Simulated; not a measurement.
# Pt5Hg15N5, PBE: a self-consistent calculation at fixed positions

Program: an electronic-structure code (development build), plane waves with its own PAW datasets. The cell is a slab in vacuum. It was generated, and needn't be a real material.

## Input

Lengths are in Å, energies in eV and positions fractional. Keys for the starting density, mixing and convergence are left out.

```yaml
crystal:
  lattice:
    - [6.525434, 0.0, 0.0]
    - [3.327164, -5.890032, 0.0]
    - [0.0, 0.0, 29.08323997]
  atoms:
    - { symbol: Pt, position: [0.990099, 0.100377, 0.30126418] }
    - { symbol: Pt, position: [0.436559, 0.407467, 0.38888426] }
    - { symbol: Pt, position: [0.766501, 0.715514, 0.47468473] }
    - { symbol: Pt, position: [0.071103, 0.026167, 0.56783559] }
    - { symbol: Pt, position: [0.428123, 0.33714, 0.6626389] }
    - { symbol: Hg, position: [0.090587, 0.599282, 0.29402257] }
    - { symbol: Hg, position: [0.442112, 0.877616, 0.39040792] }
    - { symbol: Hg, position: [0.770283, 0.240899, 0.47807199] }
    - { symbol: Hg, position: [0.132115, 0.550217, 0.56859463] }
    - { symbol: Hg, position: [0.469801, 0.854762, 0.65082947] }
    - { symbol: Hg, position: [0.603601, 0.070548, 0.29625408] }
    - { symbol: Hg, position: [0.934469, 0.39911, 0.38383496] }
    - { symbol: Hg, position: [0.234862, 0.722068, 0.47951727] }
    - { symbol: Hg, position: [0.56455, 0.029624, 0.56999432] }
    - { symbol: Hg, position: [0.945414, 0.377391, 0.65277065] }
    - { symbol: Hg, position: [0.580415, 0.576215, 0.29226455] }
    - { symbol: Hg, position: [0.87092, 0.886735, 0.38840436] }
    - { symbol: Hg, position: [0.258425, 0.281577, 0.48792264] }
    - { symbol: Hg, position: [0.587191, 0.521717, 0.57685682] }
    - { symbol: Hg, position: [0.960059, 0.864029, 0.66407778] }
    - { symbol: "N", position: [0.744926, 0.762709, 0.34685663] }
    - { symbol: "N", position: [0.078042, 0.087717, 0.43873977] }
    - { symbol: "N", position: [0.450519, 0.418466, 0.52493376] }
    - { symbol: "N", position: [0.752314, 0.721885, 0.62129192] }
    - { symbol: "N", position: [0.148702, 0.018301, 0.70773545] }
kpoints:
  mp_grid: { grid: [3, 3, 1], shift: [0.5, 0.5, 0.0] }
magnetization:
  spin_polarized: false
scf:
  occupations: { method: fermi_dirac }
  lower_state_search: "off"
hamiltonian:
  pseudopotentials: { kind: paw }
  xc: pbe
efield:
  axis: 3
  dipole_correction: true
basis:
  ecutwfc: 420
```

## Result

- Free energy: -271707.0152 eV per cell, -10868.2806 eV per atom (its zero depends on the PAW datasets)
- Energy extrapolated to zero smearing: -271706.8137 eV per cell
- Valence electrons: 415
- k-points at the start of the run: 5
- Spin: not polarised

Electrons near each atom are the smooth valence density's integral over a sphere (radii in Å: Pt 1.40, Hg 1.40, N 1.02). The spheres may overlap, only waves up to 11 Å⁻¹ are summed, and the values aren't ionic charges.

| Atom | Electrons |
|---|---|
| Pt 1 | 16.68 |
| Pt 2 | 16.65 |
| Pt 3 | 16.68 |
| Pt 4 | 16.67 |
| Pt 5 | 16.62 |
| Hg 6 | 18.45 |
| Hg 7 | 18.54 |
| Hg 8 | 18.60 |
| Hg 9 | 18.54 |
| Hg 10 | 18.95 |
| Hg 11 | 18.53 |
| Hg 12 | 18.45 |
| Hg 13 | 18.51 |
| Hg 14 | 18.47 |
| Hg 15 | 18.48 |
| Hg 16 | 18.43 |
| Hg 17 | 18.83 |
| Hg 18 | 18.54 |
| Hg 19 | 18.64 |
| Hg 20 | 18.45 |
| N 21 | 4.86 |
| N 22 | 4.54 |
| N 23 | 4.81 |
| N 24 | 4.91 |
| N 25 | 4.28 |

Long-wave Fourier components of the smooth valence density, as its integral over the cell times exp(-iG·r), in electrons:

| h k l | d, Å | Re | Im |
|---|---|---|---|
| 0 0 1 | 29.083 | -288 | -33.0 |
| 0 0 2 | 14.542 | 42.2 | 5.61 |
| 0 0 3 | 9.694 | 86.0 | 39.1 |
| 0 0 4 | 7.271 | -41.4 | -24.1 |
| 0 1 0 | 5.890 | -7.28 | 11.1 |
| 0 0 5 | 5.817 | -35.7 | -32.5 |
| 0 1 1 | 5.773 | 12.2 | 0.14 |
| 0 1 -1 | 5.773 | 4.74 | -10.7 |
| 1 1 0 | 5.735 | 0.86 | 14.7 |
| 1 0 0 | 5.682 | 2.51 | 14.0 |
| 1 1 1 | 5.626 | 8.43 | -14.0 |
| 1 1 -1 | 5.626 | -6.93 | -5.49 |
| 1 0 1 | 5.576 | 21.0 | -5.03 |
| 1 0 -1 | 5.576 | -20.5 | -3.59 |

This state isn't known to be the ground state.
